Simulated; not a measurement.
# Li2Cs2Br6, r2SCAN: a self-consistent calculation at fixed positions

Program: an electronic-structure code (development build), plane waves with its own PAW datasets. The cell is a known structure type with other elements put in, then strained and with its atoms displaced. It was generated, and needn't be a real material.

## Input

Lengths are in Å, energies in eV and positions fractional. Keys for the starting density, mixing and convergence are left out.

```yaml
crystal:
  lattice:
    - [4.029153, 6.567304, -0.085712]
    - [-3.79767, 6.433657, -0.071184]
    - [-0.012129, -0.075626, 6.406787]
  atoms:
    - { symbol: Li, position: [0.005573, 0.988394, 0.012608] }
    - { symbol: Li, position: [0.988011, 0.012026, 0.489496] }
    - { symbol: Cs, position: [0.326211, 0.34897, 0.774936] }
    - { symbol: Cs, position: [0.678161, 0.663264, 0.253719] }
    - { symbol: Br, position: [0.12684, 0.189, 0.241209] }
    - { symbol: Br, position: [0.851797, 0.329139, 0.748166] }
    - { symbol: Br, position: [0.689921, 0.18041, 0.237684] }
    - { symbol: Br, position: [0.831567, 0.840836, 0.76388] }
    - { symbol: Br, position: [0.147076, 0.698997, 0.228446] }
    - { symbol: Br, position: [0.323113, 0.84042, 0.7431] }
kpoints:
  mp_grid: { grid: [3, 3, 3], shift: [0.5, 0.5, 0.5] }
magnetization:
  spin_polarized: false
scf:
  occupations: { method: cold, width: 0.0288 }
  lower_state_search: "off"
hamiltonian:
  pseudopotentials: { kind: paw }
  xc: r2scan
basis:
  ecutwfc: 500
```

## Result

- Free energy: -28552.6578 eV per cell, -2855.2658 eV per atom (its zero depends on the PAW datasets)
- Energy extrapolated to zero smearing: -28552.6573 eV per cell
- Valence electrons: 66
- k-points at the start of the run: 14
- Spin: not polarised

Electrons near each atom are the smooth valence density's integral over a sphere (radii in Å: Li 1.40, Cs 1.40, Br 1.40). The spheres may overlap, only waves up to 11 Å⁻¹ are summed, and the values aren't ionic charges.

| Atom | Electrons |
|---|---|
| Li 1 | 2.85 |
| Li 2 | 2.65 |
| Cs 3 | 6.67 |
| Cs 4 | 6.67 |
| Br 5 | 6.01 |
| Br 6 | 5.98 |
| Br 7 | 6.03 |
| Br 8 | 6.00 |
| Br 9 | 6.06 |
| Br 10 | 6.00 |

Long-wave Fourier components of the smooth valence density, as its integral over the cell times exp(-iG·r), in electrons:

| h k l | d, Å | Re | Im |
|---|---|---|---|
| 1 0 0 | 6.808 | 8.25 | 1.33 |
| 0 1 0 | 6.601 | 3.89 | -0.13 |
| 1 1 0 | 6.496 | 6.03 | -0.98 |
| 0 0 1 | 6.405 | 2.66 | -0.41 |
| 1 0 -1 | 4.701 | -2.65 | 0.90 |
| 1 0 1 | 4.630 | 3.39 | -2.82 |
| 0 1 -1 | 4.619 | -0.90 | -0.13 |
| 1 1 -1 | 4.616 | 1.74 | 3.80 |
| 0 1 1 | 4.575 | 0.46 | -0.24 |
| 1 1 1 | 4.508 | -1.88 | 0.44 |
| 1 -1 0 | 3.912 | 4.66 | 1.19 |
| 2 1 0 | 3.846 | 5.12 | -1.25 |
| 1 2 0 | 3.734 | 4.48 | -0.22 |
| 2 0 0 | 3.404 | -9.27 | 0.10 |

This state isn't known to be the ground state.
